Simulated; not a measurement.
# B2Br6Cl, r2SCAN: a self-consistent calculation at fixed positions

Program: an electronic-structure code (development build), plane waves with its own PAW datasets. The cell is a crystal's, with a point defect. It was generated, and needn't be a real material.

## Input

Lengths are in Å, energies in eV and positions fractional. Keys for the starting density, mixing and convergence are left out.

```yaml
crystal:
  lattice:
    - [6.495033, -0.018417, 0.040605]
    - [-3.263467, 5.731487, 0.074904]
    - [0.043233, 0.117051, 6.846738]
  atoms:
    - { symbol: B, position: [0.324593, 0.661048, 0.25604] }
    - { symbol: B, position: [0.668863, 0.339871, 0.750322] }
    - { symbol: Br, position: [0.044631, 0.369425, 0.250118] }
    - { symbol: Br, position: [0.685658, 0.038803, 0.7563] }
    - { symbol: Br, position: [0.641809, 0.686809, 0.247604] }
    - { symbol: Br, position: [0.943096, 0.6343, 0.752372] }
    - { symbol: Br, position: [0.311456, 0.95627, 0.240108] }
    - { symbol: Br, position: [0.363017, 0.314101, 0.745545] }
    - { symbol: Cl, position: [0.983835, 0.066553, 0.980172] }
kpoints:
  mp_grid: { grid: [3, 3, 3], shift: [0.0, 0.5, 0.0] }
magnetization:
  spin_polarized: false
scf:
  occupations: { method: fermi_dirac, width: 0.042 }
  lower_state_search: "off"
hamiltonian:
  pseudopotentials: { kind: paw }
  xc: r2scan
basis:
  ecutwfc: 500
```

## Result

- Free energy: -18154.9889 eV per cell, -2017.2210 eV per atom (its zero depends on the PAW datasets)
- Energy extrapolated to zero smearing: -18154.9670 eV per cell
- Valence electrons: 55
- k-points at the start of the run: 14
- Spin: not polarised

Electrons near each atom are the smooth valence density's integral over a sphere (radii in Å: B 1.15, Br 1.40, Cl 1.28). The spheres may overlap, only waves up to 11 Å⁻¹ are summed, and the values aren't ionic charges.

| Atom | Electrons |
|---|---|
| B 1 | 2.90 |
| B 2 | 2.96 |
| Br 3 | 6.25 |
| Br 4 | 6.11 |
| Br 5 | 6.16 |
| Br 6 | 6.23 |
| Br 7 | 6.14 |
| Br 8 | 6.22 |
| Cl 9 | 6.24 |

Long-wave Fourier components of the smooth valence density, as its integral over the cell times exp(-iG·r), in electrons:

| h k l | d, Å | Re | Im |
|---|---|---|---|
| 0 0 1 | 6.843 | 6.57 | 0.67 |
| 0 1 0 | 5.720 | 1.76 | -2.02 |
| 1 -1 0 | 5.662 | 2.20 | 2.42 |
| 1 0 0 | 5.633 | 2.75 | 0.97 |
| 0 1 1 | 4.463 | 12.7 | -1.23 |
| 1 0 1 | 4.410 | -2.67 | 0.95 |
| 1 -1 -1 | 4.375 | -2.78 | 1.27 |
| 1 -1 1 | 4.351 | 10.8 | 3.42 |
| 0 1 -1 | 4.317 | -2.37 | -2.36 |
| 1 0 -1 | 4.292 | 12.4 | 0.33 |
| 0 0 2 | 3.422 | -19.7 | 0.81 |
| 1 -2 0 | 3.297 | -3.50 | 3.16 |
| 1 1 0 | 3.280 | -3.23 | -1.31 |
| 2 -1 0 | 3.247 | -3.51 | 2.59 |

This state isn't known to be the ground state.
